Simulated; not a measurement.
# ErIn3, r2SCAN: a self-consistent calculation at fixed positions

Program: an electronic-structure code (development build), plane waves with its own PAW datasets. The cell is a known structure type with other elements put in, then strained and with its atoms displaced. It was generated, and needn't be a real material.

## Input

Lengths are in Å, energies in eV and positions fractional. Keys for the starting density, mixing and convergence are left out.

```yaml
crystal:
  lattice:
    - [4.608313, -0.084654, -0.058878]
    - [-0.084654, 4.670268, -0.047815]
    - [-0.058878, -0.047815, 4.913499]
  atoms:
    - { symbol: Er, position: [0.971768, 0.020939, 0.035004] }
    - { symbol: In, position: [0.904803, 0.520479, 0.522853] }
    - { symbol: In, position: [0.468727, 0.920463, 0.52664] }
    - { symbol: In, position: [0.441675, 0.476468, 0.943126] }
kpoints:
  mp_grid: { grid: [4, 4, 4], shift: [0.0, 0.0, 0.0] }
magnetization:
  spin_polarized: false
scf:
  occupations: { method: fermi_dirac, width: 0.0105 }
  lower_state_search: standard
hamiltonian:
  pseudopotentials: { kind: paw }
  xc: r2scan
basis:
  ecutwfc: 500
```

## Result

- Free energy: -28933.3345 eV per cell, -7233.3336 eV per atom (its zero depends on the PAW datasets)
- Energy extrapolated to zero smearing: -28933.3242 eV per cell
- Valence electrons: 61
- k-points at the start of the run: 36
- Spin: not polarised

Electrons near each atom are the smooth valence density's integral over a sphere (radii in Å: Er 1.40, In 1.40). The spheres may overlap, only waves up to 11 Å⁻¹ are summed, and the values aren't ionic charges.

| Atom | Electrons |
|---|---|
| Er 1 | 19.92 |
| In 2 | 11.48 |
| In 3 | 11.49 |
| In 4 | 11.49 |

Long-wave Fourier components of the smooth valence density, as the integral over the cell of the density times exp(-iG·r), in electrons:

| h k l | d, Å | Re | Im |
|---|---|---|---|
| 0 0 1 | 4.912 | 7.13 | 2.78 |
| 0 1 0 | 4.667 | 6.69 | 2.24 |
| 1 0 0 | 4.605 | 6.70 | 3.23 |
| 0 1 -1 | 3.419 | 9.13 | -1.98 |
| 1 0 -1 | 3.403 | 7.64 | 3.25 |
| 0 1 1 | 3.349 | 7.39 | -14.3 |
| 1 -1 0 | 3.340 | 8.70 | 3.46 |
| 1 0 1 | 3.318 | 10.0 | -9.48 |
| 1 1 0 | 3.219 | 8.71 | -4.15 |
| 1 -1 -1 | 2.767 | 30.2 | 10.3 |
| 1 -1 1 | 2.757 | 31.5 | 5.70 |
| 1 1 -1 | 2.733 | 30.0 | 13.9 |
| 1 1 1 | 2.654 | 29.6 | 8.38 |
| 0 0 2 | 2.456 | 27.8 | -5.04 |

This state isn't known to be the ground state. Spin polarisation was switched off, and a magnetic state may lie much lower.
